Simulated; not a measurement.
# LuPt, HSE06: a self-consistent calculation at fixed positions

Program: an electronic-structure code (development build), plane waves with its own PAW datasets. The cell is a known structure type with other elements put in, at an estimated volume. It was generated, and needn't be a real material.

## Input

Lengths are in Å, energies in eV and positions fractional. Keys for the starting density, mixing and convergence are left out.

```yaml
crystal:
  lattice:
    - [3.423526, 0.0, 0.0]
    - [0.0, 3.423526, 0.0]
    - [0.0, 0.0, 3.423526]
  atoms:
    - { symbol: Lu, position: [0.5, 0.5, 0.5] }
    - { symbol: Pt, position: [0.0, 0.0, 0.0] }
kpoints:
  mp_grid: { grid: [3, 3, 3], shift: [0, 0, 0] }
magnetization:
  spin_polarized: false
scf:
  occupations: { method: methfessel_paxton, width: 0.2004 }
hamiltonian:
  pseudopotentials: { kind: paw }
  xc: hse06
basis:
  ecutwfc: 420
```

## Result

The hybrid ran on the mesh above. Its free energy and density were then corrected to a 5×5×5 mesh, by adding the change that a PBE run showed between the two meshes.

- Free energy: -27260.0601 eV per cell, -13630.0301 eV per atom (its zero depends on the PAW datasets)
- Valence electrons: 43
- k-points at the start of the run: 4
- Spin: not polarised

Electrons near each atom are the smooth valence density's integral over a sphere (radii in Å: Lu 1.40, Pt 1.40). The spheres may overlap, only waves up to 11 Å⁻¹ are summed, and the values aren't ionic charges.

| Atom | Electrons |
|---|---|
| Lu 1 | 22.90 |
| Pt 2 | 17.05 |

Long-wave Fourier components of the smooth valence density, as the integral over the cell of the density times exp(-iG·r), in electrons:

| h k l | d, Å | Re | Im |
|---|---|---|---|
| 0 0 1 | 3.424 | -6.20 | 0.00 |
| 0 1 0 | 3.424 | -6.20 | 0.00 |
| 1 0 0 | 3.424 | -6.20 | 0.00 |
| 0 1 1 | 2.421 | 23.4 | 0.00 |
| 0 1 -1 | 2.421 | 23.4 | 0.00 |
| 1 0 1 | 2.421 | 23.4 | 0.00 |
| 1 0 -1 | 2.421 | 23.4 | 0.00 |
| 1 1 0 | 2.421 | 23.4 | 0.00 |
| 1 -1 0 | 2.421 | 23.4 | 0.00 |
| 1 1 1 | 1.977 | -6.31 | 0.00 |
| 1 1 -1 | 1.977 | -6.31 | 0.00 |
| 1 -1 1 | 1.977 | -6.31 | 0.00 |
| 1 -1 -1 | 1.977 | -6.31 | 0.00 |
| 0 0 2 | 1.712 | 15.1 | 0.00 |

This state isn't known to be the ground state.
